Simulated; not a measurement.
# K2Zn2Sb2, r2SCAN: a self-consistent calculation at fixed positions

Program: an electronic-structure code (development build), plane waves with its own PAW datasets. The cell matches entry 7221375 of the Crystallography Open Database, at 1.041 times its volume per atom.

## Input

Lengths are in Å, energies in eV and positions fractional. Keys for the starting density, mixing and convergence are left out.

```yaml
crystal:
  lattice:
    - [4.60142, 0.0, 0.0]
    - [-2.30071, 3.984951, 0.0]
    - [0.0, 0.0, 10.642051]
  atoms:
    - { symbol: K, position: [0.0, 0.0, 0.0] }
    - { symbol: K, position: [0.0, 0.0, 0.5] }
    - { symbol: Zn, position: [0.3333, 0.6667, 0.75] }
    - { symbol: Zn, position: [0.6666, 0.3333, 0.25] }
    - { symbol: Sb, position: [0.3333, 0.6667, 0.25] }
    - { symbol: Sb, position: [0.6666, 0.3333, 0.75] }
kpoints:
  mp_grid: { grid: [5, 5, 2], shift: [0.0, 0.0, 0.5] }
magnetization:
  spin_polarized: false
scf:
  occupations: { method: fermi_dirac }
  lower_state_search: "off"
hamiltonian:
  pseudopotentials: { kind: paw }
  xc: r2scan
basis:
  ecutwfc: 500
```

## Result

- Free energy: -22737.5852 eV per cell, -3789.5975 eV per atom (its zero depends on the PAW datasets)
- Energy extrapolated to zero smearing: -22737.5840 eV per cell
- Valence electrons: 72
- k-points at the start of the run: 9
- Spin: not polarised

Electrons near each atom are the smooth valence density's integral over a sphere (radii in Å: K 1.40, Zn 1.40, Sb 1.40). The spheres may overlap, only waves up to 11 Å⁻¹ are summed, and the values aren't ionic charges.

| Atom | Electrons |
|---|---|
| K 1 | 7.84 |
| K 2 | 7.84 |
| Zn 3 | 11.18 |
| Zn 4 | 11.18 |
| Sb 5 | 13.23 |
| Sb 6 | 13.23 |

Long-wave Fourier components of the smooth valence density, as its integral over the cell times exp(-iG·r), in electrons:

| h k l | d, Å | Re | Im |
|---|---|---|---|
| 0 0 2 | 5.321 | -31.7 | 0.00 |
| 0 1 0 | 3.985 | -8.14 | 0.00 |
| 1 0 0 | 3.985 | -8.16 | -0.01 |
| 1 -1 0 | 3.985 | -8.16 | -0.01 |
| 0 1 1 | 3.732 | 2.03 | 0.00 |
| 0 1 -1 | 3.732 | -2.03 | 0.00 |
| 1 0 1 | 3.732 | -2.03 | 0.00 |
| 1 0 -1 | 3.732 | 2.03 | 0.00 |
| 1 -1 1 | 3.732 | 2.03 | 0.00 |
| 1 -1 -1 | 3.732 | -2.03 | 0.00 |
| 0 1 2 | 3.190 | 28.7 | 0.00 |
| 0 1 -2 | 3.190 | 28.7 | 0.00 |
| 1 0 2 | 3.190 | 28.7 | 0.01 |
| 1 0 -2 | 3.190 | 28.7 | 0.01 |

This state isn't known to be the ground state.
